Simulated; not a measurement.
# Ga2CaAl2, PBE: a self-consistent calculation at fixed positions

Program: an electronic-structure code (development build), plane waves with its own PAW datasets. The cell is disordered. It was generated, and needn't be a real material.

## Input

Lengths are in Å, energies in eV and positions fractional. Keys for the starting density, mixing and convergence are left out.

```yaml
crystal:
  lattice:
    - [4.128106, -0.085273, -0.626187]
    - [-0.53401, 4.605034, 0.303474]
    - [-0.359443, -0.522312, 5.459396]
  atoms:
    - { symbol: Ga, position: [0.701546, 0.151476, 0.644882] }
    - { symbol: Ga, position: [0.535216, 0.618234, 0.422001] }
    - { symbol: Ca, position: [0.047595, 0.023395, 0.248496] }
    - { symbol: Al, position: [0.188139, 0.849784, 0.768162] }
    - { symbol: Al, position: [0.441126, 0.407489, 0.963774] }
kpoints:
  mp_grid: { grid: [5, 4, 4], shift: [0.0, 0.0, 0.5] }
magnetization:
  spin_polarized: false
scf:
  occupations: { method: fermi_dirac }
  lower_state_search: "off"
hamiltonian:
  pseudopotentials: { kind: paw }
  xc: pbe
basis:
  ecutwfc: 420
```

## Result

- Free energy: -10457.9467 eV per cell, -2091.5893 eV per atom (its zero depends on the PAW datasets)
- Energy extrapolated to zero smearing: -10457.9073 eV per cell
- Valence electrons: 42
- k-points at the start of the run: 40
- Spin: not polarised

Electrons near each atom are the smooth valence density's integral over a sphere (radii in Å: Ga 1.40, Ca 1.40, Al 1.40). The spheres may overlap, only waves up to 11 Å⁻¹ are summed, and the values aren't ionic charges.

| Atom | Electrons |
|---|---|
| Ga 1 | 12.17 |
| Ga 2 | 12.05 |
| Ca 3 | 8.57 |
| Al 4 | 2.14 |
| Al 5 | 2.06 |

Long-wave Fourier components of the smooth valence density, as its integral over the cell times exp(-iG·r), in electrons:

| h k l | d, Å | Re | Im |
|---|---|---|---|
| 0 0 1 | 5.364 | -15.0 | -2.11 |
| 0 1 0 | 4.591 | 5.31 | -2.20 |
| 1 0 0 | 4.034 | -7.35 | 8.58 |
| 1 0 -1 | 3.624 | 17.1 | -4.48 |
| 0 1 -1 | 3.585 | -5.72 | -3.42 |
| 0 1 1 | 3.398 | 10.2 | 0.71 |
| 1 -1 0 | 3.288 | 5.43 | 6.04 |
| 1 -1 -1 | 2.994 | -0.66 | 10.3 |
| 1 0 1 | 2.933 | 2.02 | -10.4 |
| 1 1 0 | 2.825 | 15.6 | -2.28 |
| 1 1 -1 | 2.716 | 3.63 | 4.71 |
| 0 0 2 | 2.682 | -2.42 | -1.04 |
| 1 -1 1 | 2.645 | -1.95 | -20.1 |
| 1 0 -2 | 2.497 | -14.4 | 4.83 |

This state isn't known to be the ground state.
